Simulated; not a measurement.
# BaBr2, r2SCAN: a self-consistent calculation at fixed positions

Program: an electronic-structure code (development build), plane waves with its own PAW datasets. The cell is a known structure type with other elements put in, at an estimated volume. It was generated, and needn't be a real material.

## Input

Lengths are in Å, energies in eV and positions fractional. Keys for the starting density, mixing and convergence are left out.

```yaml
crystal:
  lattice:
    - [0.0, 3.781965, 3.781965]
    - [3.781965, 0.0, 3.781965]
    - [3.781965, 3.781965, 0.0]
  atoms:
    - { symbol: Ba, position: [0.0, 0.0, 0.0] }
    - { symbol: Br, position: [0.25, 0.25, 0.25] }
    - { symbol: Br, position: [0.75, 0.75, 0.75] }
kpoints:
  mp_grid: { grid: [4, 4, 4], shift: [0.0, 0.0, 0.0] }
magnetization:
  spin_polarized: false
scf:
  occupations: { method: fermi_dirac }
  lower_state_search: "off"
hamiltonian:
  pseudopotentials: { kind: paw }
  xc: r2scan
basis:
  ecutwfc: 500
```

## Result

- Free energy: -11557.7708 eV per cell, -3852.5903 eV per atom (its zero depends on the PAW datasets)
- Energy extrapolated to zero smearing: -11557.7708 eV per cell
- Valence electrons: 24
- k-points at the start of the run: 8
- Spin: not polarised

Electrons near each atom are the smooth valence density's integral over a sphere (radii in Å: Ba 1.40, Br 1.40). The spheres may overlap, only waves up to 11 Å⁻¹ are summed, and the values aren't ionic charges.

| Atom | Electrons |
|---|---|
| Ba 1 | 7.32 |
| Br 2 | 6.17 |
| Br 3 | 6.17 |

Long-wave Fourier components of the smooth valence density, as the integral over the cell of the density times exp(-iG·r), in electrons:

| h k l | d, Å | Re | Im |
|---|---|---|---|
| 0 0 1 | 4.367 | 5.63 | 0.00 |
| 0 1 0 | 4.367 | 5.63 | 0.00 |
| 1 0 0 | 4.367 | 5.63 | 0.00 |
| 1 1 1 | 4.367 | 5.63 | 0.00 |
| 0 1 1 | 3.782 | -3.42 | 0.00 |
| 1 0 1 | 3.782 | -3.42 | 0.00 |
| 1 1 0 | 3.782 | -3.42 | 0.00 |
| 1 2 1 | 2.674 | 7.24 | 0.00 |
| 2 1 1 | 2.674 | 7.24 | 0.00 |
| 0 1 -1 | 2.674 | 7.24 | 0.00 |
| 1 0 -1 | 2.674 | 7.24 | 0.00 |
| 1 1 2 | 2.674 | 7.24 | 0.00 |
| 1 -1 0 | 2.674 | 7.24 | 0.00 |
| 0 1 2 | 2.281 | 1.71 | 0.00 |

This state isn't known to be the ground state.
